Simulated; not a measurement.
# Ni2YbSi2, a composed functional: a self-consistent calculation at fixed positions

Program: an electronic-structure code (development build), plane waves with its own PAW datasets. The cell is a known structure type with other elements put in, at an estimated volume. It was generated, and needn't be a real material.

## Input

Lengths are in Å, energies in eV and positions fractional. Keys for the starting density, mixing and convergence are left out.

```yaml
crystal:
  lattice:
    - [0.0, 4.064556, 0.0]
    - [4.064556, 0.0, 0.0]
    - [2.032278, 2.032278, -4.652851]
  atoms:
    - { symbol: Ni, position: [0.75, 0.25, 0.5] }
    - { symbol: Ni, position: [0.25, 0.75, 0.5] }
    - { symbol: Yb, position: [0.0, 0.0, 0.0] }
    - { symbol: Si, position: [0.375, 0.375, 0.25] }
    - { symbol: Si, position: [0.625, 0.625, 0.75] }
kpoints:
  mp_grid: { grid: [5, 5, 4], shift: [0.5, 0.5, 0.5] }
magnetization:
  spin_polarized: false
scf:
  occupations: { method: fermi_dirac }
  lower_state_search: "off"
hamiltonian:
  pseudopotentials: { kind: paw }
  xc: { exchange: { pbe: 0.8, rpbe: 0.2 }, correlation: vwn5 }
basis:
  ecutwfc: 420
```

## Result

- Free energy: -26927.5636 eV per cell, -5385.5127 eV per atom (its zero depends on the PAW datasets)
- Energy extrapolated to zero smearing: -26927.4679 eV per cell
- Valence electrons: 68
- k-points at the start of the run: 30
- Spin: not polarised

Electrons near each atom are the smooth valence density's integral over a sphere (radii in Å: Ni 1.38, Yb 1.40, Si 1.40). The spheres may overlap, only waves up to 11 Å⁻¹ are summed, and the values aren't ionic charges.

| Atom | Electrons |
|---|---|
| Ni 1 | 17.87 |
| Ni 2 | 17.87 |
| Yb 3 | 22.08 |
| Si 4 | 3.71 |
| Si 5 | 3.71 |

Long-wave Fourier components of the smooth valence density, as its integral over the cell times exp(-iG·r), in electrons:

| h k l | d, Å | Re | Im |
|---|---|---|---|
| 0 0 1 | 4.653 | -11.8 | 0.00 |
| 0 1 0 | 3.725 | 15.8 | 0.00 |
| 0 1 1 | 3.725 | 15.8 | 0.00 |
| 1 0 0 | 3.725 | 15.8 | 0.00 |
| 1 0 1 | 3.725 | 15.8 | 0.00 |
| 1 1 1 | 2.874 | -8.79 | 0.00 |
| 1 -1 0 | 2.874 | -8.79 | 0.00 |
| 0 1 2 | 2.466 | 15.1 | 0.00 |
| 0 1 -1 | 2.466 | 15.1 | 0.00 |
| 1 0 2 | 2.466 | 15.1 | 0.00 |
| 1 0 -1 | 2.466 | 15.1 | 0.00 |
| 1 1 0 | 2.445 | 38.7 | 0.00 |
| 1 1 2 | 2.445 | 38.7 | 0.00 |
| 1 -1 1 | 2.445 | 38.7 | 0.00 |

This state isn't known to be the ground state.
